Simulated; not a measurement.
# Sc4Pd2Ge6, r2SCAN +U: a self-consistent calculation at fixed positions

Program: an electronic-structure code (development build), plane waves with its own PAW datasets. The cell is a known structure type with other elements put in, at an estimated volume. It was generated, and needn't be a real material.

## Input

Lengths are in Å, energies in eV and positions fractional. Keys for the starting density, mixing and convergence are left out.

```yaml
crystal:
  lattice:
    - [-3.949144, 6.839749, 0.0]
    - [3.949144, 0.0, 4.144828]
    - [3.949144, 6.839749, 0.0]
  atoms:
    - { symbol: Sc, position: [0.24852, 0.49704, 0.75148] }
    - { symbol: Sc, position: [0.75148, 0.50296, 0.24852] }
    - { symbol: Sc, position: [0.25, 0.5, 0.25] }
    - { symbol: Sc, position: [0.75, 0.5, 0.75] }
    - { symbol: Pd, position: [0.66662, 0.0, 0.66662] }
    - { symbol: Pd, position: [0.33338, 0.0, 0.33338] }
    - { symbol: Ge, position: [0.1647, 0.0, 0.1647] }
    - { symbol: Ge, position: [0.8353, 0.0, 0.8353] }
    - { symbol: Ge, position: [0.83414, 0.0, 0.33054] }
    - { symbol: Ge, position: [0.16586, 0.0, 0.66946] }
    - { symbol: Ge, position: [0.66946, 0.0, 0.16586] }
    - { symbol: Ge, position: [0.33054, 0.0, 0.83414] }
kpoints:
  mp_grid: { grid: [4, 4, 4], shift: [0.0, 0.5, 0.0] }
magnetization:
  spin_polarized: false
scf:
  occupations: { method: fermi_dirac, width: 0.0126 }
  lower_state_search: "off"
hamiltonian:
  pseudopotentials: { kind: paw }
  xc: r2scan
  hubbard:
    projectors: all-electron-ortho-atomic
    sites: [{ species: Pd, l: d, u_eff: 0.53 }]
basis:
  ecutwfc: 500
```

## Result

- Free energy: -48357.5894 eV per cell, -4029.7991 eV per atom (its zero depends on the PAW datasets)
- Energy extrapolated to zero smearing: -48357.5870 eV per cell
- Valence electrons: 164
- k-points at the start of the run: 15
- Spin: not polarised

Electrons near each atom are the smooth valence density's integral over a sphere (radii in Å: Sc 1.40, Pd 1.40, Ge 1.40). The spheres may overlap, only waves up to 11 Å⁻¹ are summed, and the values aren't ionic charges.

| Atom | Electrons |
|---|---|
| Sc 1 | 9.39 |
| Sc 2 | 9.39 |
| Sc 3 | 9.34 |
| Sc 4 | 9.34 |
| Pd 5 | 17.69 |
| Pd 6 | 17.69 |
| Ge 7 | 13.43 |
| Ge 8 | 13.43 |
| Ge 9 | 13.48 |
| Ge 10 | 13.48 |
| Ge 11 | 13.48 |
| Ge 12 | 13.48 |

Eigenvalues of the Hubbard occupation matrices (for one spin):

- Pd 5 4d: 0.92 0.92 0.94 0.95 0.95
- Pd 6 4d: 0.92 0.92 0.94 0.95 0.95

Long-wave Fourier components of the smooth valence density, as its integral over the cell times exp(-iG·r), in electrons:

| h k l | d, Å | Re | Im |
|---|---|---|---|
| 1 0 1 | 6.840 | -2.53 | 0.00 |
| 0 0 1 | 5.276 | -2.50 | 0.00 |
| 0 1 1 | 5.276 | -2.50 | 0.00 |
| 1 0 0 | 5.276 | -2.50 | 0.00 |
| 1 -1 0 | 5.276 | -2.50 | 0.00 |
| 0 1 0 | 4.145 | 64.8 | 0.00 |
| 1 -1 -1 | 3.949 | 5.72 | 0.00 |
| 1 0 2 | 3.565 | 5.29 | 0.00 |
| 1 1 2 | 3.565 | 5.29 | 0.00 |
| 2 0 1 | 3.565 | 5.29 | 0.00 |
| 2 -1 1 | 3.565 | 5.29 | 0.00 |
| 1 1 1 | 3.545 | -1.65 | 0.00 |
| 1 -1 1 | 3.545 | -1.65 | 0.00 |
| 0 1 2 | 3.420 | -16.5 | 0.00 |

This state isn't known to be the ground state.
